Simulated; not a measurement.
# LuB2Co3, LDA +U with spin-orbit coupling: a self-consistent calculation at fixed positions

Program: an electronic-structure code (development build), plane waves with its own PAW datasets. The cell matches entry 1510620 of the Crystallography Open Database, at 1.037 times its volume per atom.

## Input

Lengths are in Å, energies in eV and positions fractional. Keys for the starting density, mixing and convergence are left out.

```yaml
crystal:
  lattice:
    - [5.019425, 0.0, 0.0]
    - [-2.509712, 4.346949, 0.0]
    - [0.0, 0.0, 3.071981]
  atoms:
    - { symbol: Lu, position: [0.0, 0.0, 0.0] }
    - { symbol: B, position: [0.3333, 0.6667, 0.0] }
    - { symbol: B, position: [0.6666, 0.3333, 0.0] }
    - { symbol: Co, position: [0.5, 0.0, 0.5], spin: 3, spin_axis: [0.26125, -0.90141, -0.34527] }
    - { symbol: Co, position: [0.5, 0.5, 0.5], spin: 3, spin_axis: [0.26125, -0.90141, -0.34527] }
    - { symbol: Co, position: [0.0, 0.5, 0.5], spin: 3, spin_axis: [0.26125, -0.90141, -0.34527] }
kpoints:
  mp_grid: { grid: [4, 4, 6], shift: [0.0, 0.0, 0.0] }
magnetization:
  noncollinear: true
  spin_orbit: true
scf:
  occupations: { method: fermi_dirac, width: 0.0198 }
hamiltonian:
  pseudopotentials: { kind: paw_fr }
  xc: lda
  hubbard:
    projectors: all-electron-ortho-atomic
    sites: [{ species: Co, l: d, u_eff: 1.55 }]
basis:
  ecutwfc: 420
```

## Result

- Free energy: -29997.5071 eV per cell, -4999.5845 eV per atom (its zero depends on the PAW datasets)
- Energy extrapolated to zero smearing: -29997.5058 eV per cell
- Valence electrons: 82
- k-points at the start of the run: 96
- Spin: spinor wavefunctions, with every site's spin moment under 0.01 μB

Electrons near each atom are the smooth valence density's integral over a sphere (radii in Å: Lu 1.40, B 1.15, Co 1.39). The spheres may overlap, only waves up to 11 Å⁻¹ are summed, and the values aren't ionic charges.

| Atom | Electrons |
|---|---|
| Lu 1 | 22.93 |
| B 2 | 2.88 |
| B 3 | 2.88 |
| Co 4 | 17.30 |
| Co 5 | 17.30 |
| Co 6 | 17.30 |

Eigenvalues of the Hubbard occupation matrices (spin and orbital together):

- Co 4 3d: 0.73 0.73 0.74 0.74 0.76 0.76 0.85 0.85 0.88 0.88
- Co 5 3d: 0.73 0.73 0.74 0.74 0.76 0.76 0.85 0.85 0.88 0.88
- Co 6 3d: 0.73 0.73 0.74 0.74 0.76 0.76 0.85 0.85 0.88 0.88

Long-wave Fourier components of the smooth valence density, as its integral over the cell times exp(-iG·r), in electrons:

| h k l | d, Å | Re | Im |
|---|---|---|---|
| 1 0 0 | 4.347 | 3.77 | 0.00 |
| 1 -1 0 | 4.347 | 3.77 | 0.00 |
| 0 1 0 | 4.347 | 3.77 | 0.00 |
| 0 0 1 | 3.072 | -18.2 | 0.00 |
| 2 -1 0 | 2.510 | 5.69 | 0.00 |
| 1 1 0 | 2.510 | 5.69 | 0.00 |
| 1 -2 0 | 2.510 | 5.69 | 0.00 |
| 1 0 1 | 2.509 | 25.7 | 0.00 |
| 1 0 -1 | 2.509 | 25.7 | 0.00 |
| 1 -1 1 | 2.509 | 25.7 | 0.00 |
| 1 -1 -1 | 2.509 | 25.7 | 0.00 |
| 0 1 1 | 2.509 | 25.7 | 0.00 |
| 0 1 -1 | 2.509 | 25.7 | 0.00 |
| 2 0 0 | 2.174 | 43.6 | 0.00 |

This state isn't known to be the ground state.
